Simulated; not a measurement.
# Sr2InTaO6, a composed functional: a self-consistent calculation at fixed positions

Program: an electronic-structure code (development build), plane waves with its own PAW datasets. The cell is strained, with displaced atoms. It was generated, and needn't be a real material.

## Input

Lengths are in Å, energies in eV and positions fractional. Keys for the starting density, mixing and convergence are left out.

```yaml
crystal:
  lattice:
    - [-3.033465, 2.967636, 4.232474]
    - [2.84693, -2.877277, 4.045627]
    - [3.014388, 2.858198, -4.168517]
  atoms:
    - { symbol: Sr, position: [0.278093, 0.727608, 0.536734] }
    - { symbol: Sr, position: [0.777727, 0.291563, 0.500145] }
    - { symbol: In, position: [0.003719, 0.994854, 0.996668] }
    - { symbol: Ta, position: [0.554206, 0.525296, 0.055724] }
    - { symbol: O, position: [0.228154, 0.288779, 0.001089] }
    - { symbol: O, position: [0.784611, 0.713013, 0.96992] }
    - { symbol: O, position: [0.2152, 0.232507, 0.56728] }
    - { symbol: O, position: [0.299906, 0.761489, 0.958907] }
    - { symbol: O, position: [0.792972, 0.785628, 0.505109] }
    - { symbol: O, position: [0.692921, 0.17618, 0.962202] }
kpoints:
  mp_grid: { grid: [2, 2, 3], shift: [0, 0, 0] }
magnetization:
  spin_polarized: false
scf:
  occupations: { method: fermi_dirac }
hamiltonian:
  pseudopotentials: { kind: paw }
  xc:
    exchange: pbe
    correlation: pbe
    exx: { coeff: 0.184, omega: 0.262 }
basis:
  ecutwfc: 420
```

## Result

The hybrid ran on the mesh above. Its free energy and density were then corrected to a 4×4×5 mesh, by adding the change that a PBE run showed between the two meshes.

- Free energy: -26038.0515 eV per cell, -2603.8051 eV per atom (its zero depends on the PAW datasets)
- Valence electrons: 82
- k-points at the start of the run: 8
- Spin: not polarised

Electrons near each atom are the smooth valence density's integral over a sphere (radii in Å: Sr 1.40, In 1.40, Ta 1.40, O 0.95). The spheres may overlap, only waves up to 11 Å⁻¹ are summed, and the values aren't ionic charges.

| Atom | Electrons |
|---|---|
| Sr 1 | 8.07 |
| Sr 2 | 8.03 |
| In 3 | 11.83 |
| Ta 4 | 11.48 |
| O 5 | 5.67 |
| O 6 | 5.75 |
| O 7 | 5.67 |
| O 8 | 5.72 |
| O 9 | 5.83 |
| O 10 | 5.73 |

Long-wave Fourier components of the smooth valence density, as the integral over the cell of the density times exp(-iG·r), in electrons:

| h k l | d, Å | Re | Im |
|---|---|---|---|
| 1 0 -1 | 4.881 | -6.26 | -0.83 |
| 1 0 0 | 4.812 | 2.18 | 2.42 |
| 0 1 -1 | 4.714 | 2.81 | -1.95 |
| 0 1 0 | 4.685 | 0.19 | 2.28 |
| 1 -1 0 | 4.142 | 15.2 | 1.22 |
| 1 1 -1 | 4.136 | 12.5 | 2.56 |
| 0 0 1 | 4.118 | 15.5 | 4.65 |
| 2 0 -1 | 2.996 | 14.4 | -0.64 |
| 1 1 -2 | 2.940 | 14.2 | -1.35 |
| 1 -1 -1 | 2.929 | 13.5 | 1.02 |
| 1 -1 1 | 2.912 | 11.7 | -3.82 |
| 1 1 0 | 2.896 | 11.2 | -2.28 |
| 0 2 -1 | 2.861 | 12.8 | 1.07 |
| 2 1 -2 | 2.537 | -11.0 | -0.25 |

This state isn't known to be the ground state.
